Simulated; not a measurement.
# Y2In4P4, HSE06: a self-consistent calculation at fixed positions

Program: an electronic-structure code (development build), plane waves with its own PAW datasets. The cell is a known structure type with other elements put in, at an estimated volume. It was generated, and needn't be a real material.

## Input

Lengths are in Å, energies in eV and positions fractional. Keys for the starting density, mixing and convergence are left out.

```yaml
crystal:
  lattice:
    - [4.059705, 0.0, 0.0]
    - [-2.029853, 3.515813, 0.0]
    - [0.0, 0.0, 17.495043]
  atoms:
    - { symbol: "Y", position: [0.0, 0.0, 0.0] }
    - { symbol: "Y", position: [0.0, 0.0, 0.5] }
    - { symbol: In, position: [0.6667, 0.3333, 0.17155] }
    - { symbol: In, position: [0.3334, 0.6667, 0.67155] }
    - { symbol: In, position: [0.6667, 0.3333, 0.32845] }
    - { symbol: In, position: [0.3333, 0.6666, 0.82845] }
    - { symbol: P, position: [0.3333, 0.6667, 0.10706] }
    - { symbol: P, position: [0.6666, 0.3333, 0.60706] }
    - { symbol: P, position: [0.3333, 0.6667, 0.39294] }
    - { symbol: P, position: [0.6667, 0.3334, 0.89294] }
kpoints:
  mp_grid: { grid: [3, 3, 1], shift: [0, 0, 0] }
magnetization:
  spin_polarized: false
scf:
  occupations: { method: gaussian, width: 0.0532 }
hamiltonian:
  pseudopotentials: { kind: paw }
  xc: hse06
basis:
  ecutwfc: 420
```

## Result

The hybrid ran on the mesh above. Its free energy and density were then corrected to a 5×5×1 mesh, by adding the change that a PBE run showed between the two meshes.

- Free energy: -33139.4251 eV per cell, -3313.9425 eV per atom (its zero depends on the PAW datasets)
- Valence electrons: 94
- k-points at the start of the run: 4
- Spin: not polarised

Electrons near each atom are the smooth valence density's integral over a sphere (radii in Å: Y 1.40, In 1.40, P 1.39). The spheres may overlap, only waves up to 11 Å⁻¹ are summed, and the values aren't ionic charges.

| Atom | Electrons |
|---|---|
| Y 1 | 8.75 |
| Y 2 | 8.75 |
| In 3 | 11.51 |
| In 4 | 11.51 |
| In 5 | 11.51 |
| In 6 | 11.51 |
| P 7 | 4.59 |
| P 8 | 4.59 |
| P 9 | 4.59 |
| P 10 | 4.59 |

Long-wave Fourier components of the smooth valence density, as its integral over the cell times exp(-iG·r), in electrons:

| h k l | d, Å | Re | Im |
|---|---|---|---|
| 0 0 2 | 8.748 | -2.89 | 0.00 |
| 0 0 4 | 4.374 | -11.9 | 0.00 |
| 0 1 0 | 3.516 | -9.87 | 0.00 |
| 1 0 0 | 3.516 | -9.87 | 0.00 |
| 1 -1 0 | 3.516 | -9.92 | 0.00 |
| 0 1 1 | 3.447 | -20.7 | -0.01 |
| 0 1 -1 | 3.447 | 20.6 | 0.00 |
| 1 0 1 | 3.447 | 20.7 | -0.01 |
| 1 0 -1 | 3.447 | -20.6 | 0.00 |
| 1 -1 1 | 3.447 | -20.6 | 0.01 |
| 1 -1 -1 | 3.447 | 20.6 | -0.01 |
| 0 1 2 | 3.262 | 19.5 | 0.00 |
| 0 1 -2 | 3.262 | 19.4 | 0.01 |
| 1 0 2 | 3.262 | 19.5 | 0.00 |

This state isn't known to be the ground state.
